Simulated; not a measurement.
# H2F4Na2, a composed functional: a self-consistent calculation at fixed positions

Program: an electronic-structure code (development build), plane waves with its own PAW datasets. The cell is strained, with displaced atoms. It was generated, and needn't be a real material.

## Input

Lengths are in Å, energies in eV and positions fractional. Keys for the starting density, mixing and convergence are left out.

```yaml
crystal:
  lattice:
    - [5.350314, 3.040784, -0.024644]
    - [-1.807305, 3.082123, 0.006658]
    - [-0.008715, -2.049635, 4.698844]
  atoms:
    - { symbol: H, position: [0.24713, 0.729966, 0.488011] }
    - { symbol: H, position: [0.751334, 0.232748, 0.495417] }
    - { symbol: F, position: [0.206294, 0.625603, 0.245674] }
    - { symbol: F, position: [0.703587, 0.12323, 0.252427] }
    - { symbol: F, position: [0.284793, 0.869878, 0.742204] }
    - { symbol: F, position: [0.797001, 0.369262, 0.751727] }
    - { symbol: Na, position: [0.009751, 0.999553, 0.008379] }
    - { symbol: Na, position: [0.501198, 0.492261, 0.999644] }
kpoints:
  mp_grid: { grid: [2, 3, 2], shift: [0, 0, 0] }
magnetization:
  spin_polarized: false
scf:
  occupations: { method: cold, width: 0.1006 }
hamiltonian:
  pseudopotentials: { kind: paw }
  xc: { preset: r2scan0, exx: 0.284 }
basis:
  ecutwfc: 500
```

## Result

The hybrid ran on the mesh above. Its free energy and density were then corrected to a 3×5×4 mesh, by adding the change that an r2SCAN run showed between the two meshes.

- Free energy: -6252.9060 eV per cell, -781.6132 eV per atom (its zero depends on the PAW datasets)
- Valence electrons: 48
- k-points at the start of the run: 8
- Spin: not polarised

Electrons near each atom are the smooth valence density's integral over a sphere (radii in Å: H 0.66, F 0.96, Na 1.40). The spheres may overlap, only waves up to 11 Å⁻¹ are summed, and the values aren't ionic charges.

| Atom | Electrons |
|---|---|
| H 1 | 0.82 |
| H 2 | 0.81 |
| F 3 | 6.82 |
| F 4 | 6.81 |
| F 5 | 6.80 |
| F 6 | 6.80 |
| Na 7 | 8.30 |
| Na 8 | 8.28 |

Long-wave Fourier components of the smooth valence density, as its integral over the cell times exp(-iG·r), in electrons:

| h k l | d, Å | Re | Im |
|---|---|---|---|
| 1 0 0 | 6.002 | 0.40 | -0.59 |
| 0 0 1 | 4.698 | 13.9 | -0.40 |
| 1 0 -1 | 4.173 | 0.09 | -0.47 |
| 1 0 1 | 3.357 | 0.16 | -0.11 |
| 0 1 0 | 3.343 | 0.08 | -0.27 |
| 0 1 -1 | 3.335 | -0.52 | 0.03 |
| 1 -1 0 | 3.040 | -7.13 | -0.60 |
| 1 1 -1 | 3.002 | -6.77 | -0.23 |
| 2 0 0 | 3.001 | -6.61 | -1.44 |
| 1 -1 1 | 2.836 | 24.3 | -1.07 |
| 2 0 -1 | 2.828 | 25.0 | -0.44 |
| 1 1 0 | 2.815 | 24.7 | 0.32 |
| 1 0 -2 | 2.372 | 0.64 | 0.42 |
| 0 1 1 | 2.359 | -0.25 | -0.70 |

This state isn't known to be the ground state.
